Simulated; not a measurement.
# Cs2Cu4Cl6, BLYP: a self-consistent calculation at fixed positions

Program: an electronic-structure code (development build), plane waves with its own PAW datasets. The cell is strained, with displaced atoms. It was generated, and needn't be a real material.

## Input

Lengths are in Å, energies in eV and positions fractional. Keys for the starting density, mixing and convergence are left out.

```yaml
crystal:
  lattice:
    - [4.675959, 5.902794, 0.033607]
    - [4.731775, -5.947395, -0.03477]
    - [0.000685, -0.032181, -5.505289]
  atoms:
    - { symbol: Cs, position: [0.697465, 0.333422, 0.759089] }
    - { symbol: Cs, position: [0.317028, 0.685855, 0.254474] }
    - { symbol: Cu, position: [0.83976, 0.850815, 0.001214], spin: 1.0 }
    - { symbol: Cu, position: [0.146737, 0.167233, 0.498802], spin: 1.0 }
    - { symbol: Cu, position: [0.156112, 0.166614, 0.035054], spin: 1.0 }
    - { symbol: Cu, position: [0.830683, 0.822924, 0.520248], spin: 1.0 }
    - { symbol: Cl, position: [0.126914, 0.895726, 0.748203] }
    - { symbol: Cl, position: [0.900904, 0.094617, 0.269678] }
    - { symbol: Cl, position: [0.605089, 0.812013, 0.753497] }
    - { symbol: Cl, position: [0.391082, 0.163186, 0.249971] }
    - { symbol: Cl, position: [0.811978, 0.598008, 0.246226] }
    - { symbol: Cl, position: [0.175603, 0.400909, 0.731409] }
kpoints:
  mp_grid: { grid: [3, 3, 3], shift: [0.0, 0.5, 0.0] }
magnetization:
  spin_polarized: true
scf:
  occupations: { method: fermi_dirac }
hamiltonian:
  pseudopotentials: { kind: paw }
  xc: blyp
basis:
  ecutwfc: 420
```

## Result

- Free energy: -44434.3258 eV per cell, -3702.8605 eV per atom (its zero depends on the PAW datasets)
- Energy extrapolated to zero smearing: -44434.3257 eV per cell
- Valence electrons: 136
- k-points at the start of the run: 14
- Spin: collinear, with every site's spin moment under 0.01 μB

Electrons near each atom are the smooth valence density's integral over a sphere (radii in Å: Cs 1.40, Cu 1.40, Cl 1.28). The spheres may overlap, only waves up to 11 Å⁻¹ are summed, and the values aren't ionic charges.

| Atom | Electrons |
|---|---|
| Cs 1 | 6.68 |
| Cs 2 | 6.69 |
| Cu 3 | 18.68 |
| Cu 4 | 18.87 |
| Cu 5 | 18.74 |
| Cu 6 | 18.76 |
| Cl 7 | 6.27 |
| Cl 8 | 6.40 |
| Cl 9 | 6.38 |
| Cl 10 | 6.35 |
| Cl 11 | 6.30 |
| Cl 12 | 6.31 |

Long-wave Fourier components of the smooth valence density, as its integral over the cell times exp(-iG·r), in electrons:

| h k l | d, Å | Re | Im |
|---|---|---|---|
| 0 1 0 | 7.402 | 35.7 | 0.57 |
| 1 0 0 | 7.334 | 38.8 | 1.10 |
| 1 -1 0 | 5.925 | 68.6 | 3.19 |
| 0 0 1 | 5.505 | -1.29 | -1.84 |
| 1 1 0 | 4.704 | -27.3 | -4.12 |
| 0 1 1 | 4.433 | -2.85 | -2.92 |
| 1 0 -1 | 4.418 | 3.83 | 1.13 |
| 0 1 -1 | 4.402 | 7.22 | 1.82 |
| 1 0 1 | 4.388 | -5.91 | -0.71 |
| 1 -1 -1 | 4.056 | 1.82 | 1.90 |
| 1 -1 1 | 4.010 | -2.85 | -2.92 |
| 0 2 0 | 3.701 | -34.8 | 0.30 |
| 2 0 0 | 3.667 | -33.9 | -2.24 |
| 1 -2 0 | 3.654 | 36.1 | 1.86 |

This state isn't known to be the ground state.
